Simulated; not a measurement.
# TaS2Li, PBE0: a self-consistent calculation at fixed positions

Program: an electronic-structure code (development build), plane waves with its own PAW datasets. The cell is a known structure type with other elements put in, at an estimated volume. It was generated, and needn't be a real material.

## Input

Lengths are in Å, energies in eV and positions fractional. Keys for the starting density, mixing and convergence are left out.

```yaml
crystal:
  lattice:
    - [3.453761, 0.0, 0.0]
    - [-1.726881, 2.991047, 0.0]
    - [0.0, 0.0, 5.775592]
  atoms:
    - { symbol: Ta, position: [0.0, 0.0, 0.0] }
    - { symbol: S, position: [0.3333, 0.6667, 0.25] }
    - { symbol: S, position: [0.6667, 0.3333, 0.75] }
    - { symbol: Li, position: [0.0, 0.0, 0.5] }
kpoints:
  mp_grid: { grid: [4, 4, 2], shift: [0, 0, 0] }
magnetization:
  spin_polarized: false
scf:
  occupations: { method: fermi_dirac }
hamiltonian:
  pseudopotentials: { kind: paw }
  xc: pbe0
basis:
  ecutwfc: 420
```

## Result

The hybrid ran on the mesh above. Its free energy and density were then corrected to a 6×6×3 mesh, by adding the change that a PBE run showed between the two meshes.

- Free energy: -11945.1074 eV per cell, -2986.2768 eV per atom (its zero depends on the PAW datasets)
- Valence electrons: 28
- k-points at the start of the run: 14
- Spin: not polarised

Electrons near each atom are the smooth valence density's integral over a sphere (radii in Å: Ta 1.40, S 1.32, Li 1.40). The spheres may overlap, only waves up to 11 Å⁻¹ are summed, and the values aren't ionic charges.

| Atom | Electrons |
|---|---|
| Ta 1 | 11.37 |
| S 2 | 5.66 |
| S 3 | 5.66 |
| Li 4 | 3.16 |

Long-wave Fourier components of the smooth valence density, as the integral over the cell of the density times exp(-iG·r), in electrons:

| h k l | d, Å | Re | Im |
|---|---|---|---|
| 0 0 1 | 5.776 | 7.99 | 0.00 |
| 0 1 0 | 2.991 | 5.78 | 0.00 |
| 1 0 0 | 2.991 | 5.78 | 0.00 |
| 1 -1 0 | 2.991 | 5.78 | 0.00 |
| 0 0 2 | 2.888 | 2.97 | 0.00 |
| 0 1 1 | 2.656 | 7.43 | 0.00 |
| 0 1 -1 | 2.656 | 0.21 | 0.00 |
| 1 0 1 | 2.656 | 0.21 | 0.00 |
| 1 0 -1 | 2.656 | 7.43 | 0.00 |
| 1 -1 1 | 2.656 | 7.46 | 0.00 |
| 1 -1 -1 | 2.656 | 0.24 | 0.00 |
| 0 1 2 | 2.078 | 6.10 | 0.00 |
| 0 1 -2 | 2.078 | 6.07 | 0.00 |
| 1 0 2 | 2.078 | 6.07 | 0.00 |

This state isn't known to be the ground state.
